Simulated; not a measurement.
# Bi4F12, a composed functional: a self-consistent calculation at fixed positions

Program: an electronic-structure code (development build), plane waves with its own PAW datasets. The cell is strained, with displaced atoms. It was generated, and needn't be a real material.

## Input

Lengths are in Å, energies in eV and positions fractional. Keys for the starting density, mixing and convergence are left out.

```yaml
crystal:
  lattice:
    - [6.020749, 0.013584, -0.008919]
    - [0.013584, 5.954672, -0.039723]
    - [-0.008919, -0.039723, 5.902701]
  atoms:
    - { symbol: Bi, position: [0.747273, 0.76487, 0.770453] }
    - { symbol: Bi, position: [0.724088, 0.248128, 0.246156] }
    - { symbol: Bi, position: [0.302847, 0.233876, 0.7496] }
    - { symbol: Bi, position: [0.28956, 0.770332, 0.267925] }
    - { symbol: F, position: [0.043785, 0.992423, 0.042652] }
    - { symbol: F, position: [0.520857, 0.512622, 0.510188] }
    - { symbol: F, position: [0.984811, 0.441469, 0.507728] }
    - { symbol: F, position: [0.503085, 0.059346, 0.513854] }
    - { symbol: F, position: [0.528529, 0.496571, 0.975897] }
    - { symbol: F, position: [0.505665, 0.994044, 0.974778] }
    - { symbol: F, position: [0.017884, 0.480294, 0.980083] }
    - { symbol: F, position: [0.969992, 0.002333, 0.465813] }
    - { symbol: F, position: [0.278845, 0.159451, 0.2737] }
    - { symbol: F, position: [0.283359, 0.753205, 0.801606] }
    - { symbol: F, position: [0.768047, 0.765989, 0.320599] }
    - { symbol: F, position: [0.75563, 0.247133, 0.770319] }
kpoints:
  mp_grid: { grid: [3, 3, 3], shift: [0.0, 0.0, 0.0] }
magnetization:
  spin_polarized: false
scf:
  occupations: { method: gaussian, width: 0.0251 }
  lower_state_search: "off"
hamiltonian:
  pseudopotentials: { kind: paw }
  xc: { exchange: b88, correlation: lyp }
basis:
  ecutwfc: 420
```

## Result

- Free energy: -59428.4046 eV per cell, -3714.2753 eV per atom (its zero depends on the PAW datasets)
- Energy extrapolated to zero smearing: -59428.4046 eV per cell
- Valence electrons: 144
- k-points at the start of the run: 14
- Spin: not polarised

Electrons near each atom are the smooth valence density's integral over a sphere (radii in Å: Bi 1.40, F 0.96). The spheres may overlap, only waves up to 11 Å⁻¹ are summed, and the values aren't ionic charges.

| Atom | Electrons |
|---|---|
| Bi 1 | 12.25 |
| Bi 2 | 12.29 |
| Bi 3 | 12.39 |
| Bi 4 | 12.28 |
| F 5 | 6.67 |
| F 6 | 6.69 |
| F 7 | 6.64 |
| F 8 | 6.78 |
| F 9 | 6.70 |
| F 10 | 6.74 |
| F 11 | 6.64 |
| F 12 | 6.67 |
| F 13 | 6.71 |
| F 14 | 6.66 |
| F 15 | 6.66 |
| F 16 | 6.67 |

Long-wave Fourier components of the smooth valence density, as its integral over the cell times exp(-iG·r), in electrons:

| h k l | d, Å | Re | Im |
|---|---|---|---|
| 1 0 0 | 6.021 | -10.7 | 2.86 |
| 0 1 0 | 5.954 | 8.47 | -3.92 |
| 0 0 1 | 5.902 | -0.67 | 1.38 |
| 1 1 0 | 4.243 | 0.59 | -4.58 |
| 1 -1 0 | 4.224 | -2.20 | -7.06 |
| 1 0 -1 | 4.221 | 1.11 | 0.58 |
| 0 1 -1 | 4.220 | -1.84 | 9.94 |
| 1 0 1 | 4.209 | -1.87 | -8.50 |
| 0 1 1 | 4.164 | 0.35 | -4.04 |
| 1 1 -1 | 3.464 | 7.04 | 14.3 |
| 1 -1 1 | 3.447 | -7.82 | 8.56 |
| 1 1 1 | 3.426 | -1.06 | -17.6 |
| 1 -1 -1 | 3.423 | -1.49 | -9.67 |
| 2 0 0 | 3.010 | -7.28 | 6.56 |

This state isn't known to be the ground state.
